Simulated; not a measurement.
# Li4Zn2Sn2S8, r2SCAN: a self-consistent calculation at fixed positions

Program: an electronic-structure code (development build), plane waves with its own PAW datasets. The cell is a known structure type with other elements put in, at an estimated volume. It was generated, and needn't be a real material.

## Input

Lengths are in Å, energies in eV and positions fractional. Keys for the starting density, mixing and convergence are left out.

```yaml
crystal:
  lattice:
    - [6.494144, 0.0, 0.0]
    - [0.0, 6.82979, 0.0]
    - [-0.007053, 0.0, 8.08601]
  atoms:
    - { symbol: Li, position: [0.375, 0.159, 0.358] }
    - { symbol: Li, position: [0.875, 0.841, 0.858] }
    - { symbol: Li, position: [0.371, 0.6693, 0.092] }
    - { symbol: Li, position: [0.871, 0.3307, 0.592] }
    - { symbol: Zn, position: [0.36664, 0.67509, 0.61002] }
    - { symbol: Zn, position: [0.86664, 0.32491, 0.11002] }
    - { symbol: Sn, position: [0.86643, 0.82667, 0.35889] }
    - { symbol: Sn, position: [0.36643, 0.17333, 0.85889] }
    - { symbol: S, position: [0.48956, 0.8181, 0.36109] }
    - { symbol: S, position: [0.98956, 0.1819, 0.86109] }
    - { symbol: S, position: [0.48933, 0.343, 0.61073] }
    - { symbol: S, position: [0.98933, 0.657, 0.11073] }
    - { symbol: S, position: [0.48955, 0.83501, 0.8544] }
    - { symbol: S, position: [0.98955, 0.16499, 0.3544] }
    - { symbol: S, position: [0.997, 0.67102, 0.60871] }
    - { symbol: S, position: [0.497, 0.32898, 0.10871] }
kpoints:
  mp_grid: { grid: [3, 3, 3], shift: [0.0, 0.5, 0.5] }
magnetization:
  spin_polarized: false
scf:
  occupations: { method: fermi_dirac, width: 0.0445 }
  lower_state_search: "off"
hamiltonian:
  pseudopotentials: { kind: paw }
  xc: r2scan
basis:
  ecutwfc: 500
```

## Result

- Free energy: -26812.3140 eV per cell, -1675.7696 eV per atom (its zero depends on the PAW datasets)
- Energy extrapolated to zero smearing: -26812.3140 eV per cell
- Valence electrons: 112
- k-points at the start of the run: 10
- Spin: not polarised

Electrons near each atom are the smooth valence density's integral over a sphere (radii in Å: Li 1.40, Zn 1.40, Sn 1.40, S 1.32). The spheres may overlap, only waves up to 11 Å⁻¹ are summed, and the values aren't ionic charges.

| Atom | Electrons |
|---|---|
| Li 1 | 2.75 |
| Li 2 | 2.75 |
| Li 3 | 2.81 |
| Li 4 | 2.81 |
| Zn 5 | 11.26 |
| Zn 6 | 11.26 |
| Sn 7 | 12.25 |
| Sn 8 | 12.25 |
| S 9 | 5.37 |
| S 10 | 5.37 |
| S 11 | 5.36 |
| S 12 | 5.36 |
| S 13 | 5.37 |
| S 14 | 5.37 |
| S 15 | 5.37 |
| S 16 | 5.37 |

Long-wave Fourier components of the smooth valence density, as its integral over the cell times exp(-iG·r), in electrons:

| h k l | d, Å | Re | Im |
|---|---|---|---|
| 0 1 0 | 6.830 | 0.55 | 0.00 |
| 0 1 1 | 5.218 | 2.66 | -21.6 |
| 0 1 -1 | 5.218 | -2.66 | -21.6 |
| 1 0 -1 | 5.066 | -17.4 | 17.1 |
| 1 0 1 | 5.061 | 19.1 | -15.1 |
| 1 1 0 | 4.706 | -0.21 | 0.09 |
| 1 -1 0 | 4.706 | 0.21 | -0.09 |
| 1 1 -1 | 4.069 | -7.51 | -6.49 |
| 1 -1 -1 | 4.069 | -7.51 | -6.49 |
| 1 1 1 | 4.066 | -6.15 | -8.04 |
| 1 -1 1 | 4.066 | -6.15 | -8.04 |
| 0 0 2 | 4.043 | 0.08 | 0.58 |
| 0 1 2 | 3.479 | -7.07 | 32.8 |
| 0 1 -2 | 3.479 | -7.07 | -32.8 |

This state isn't known to be the ground state.
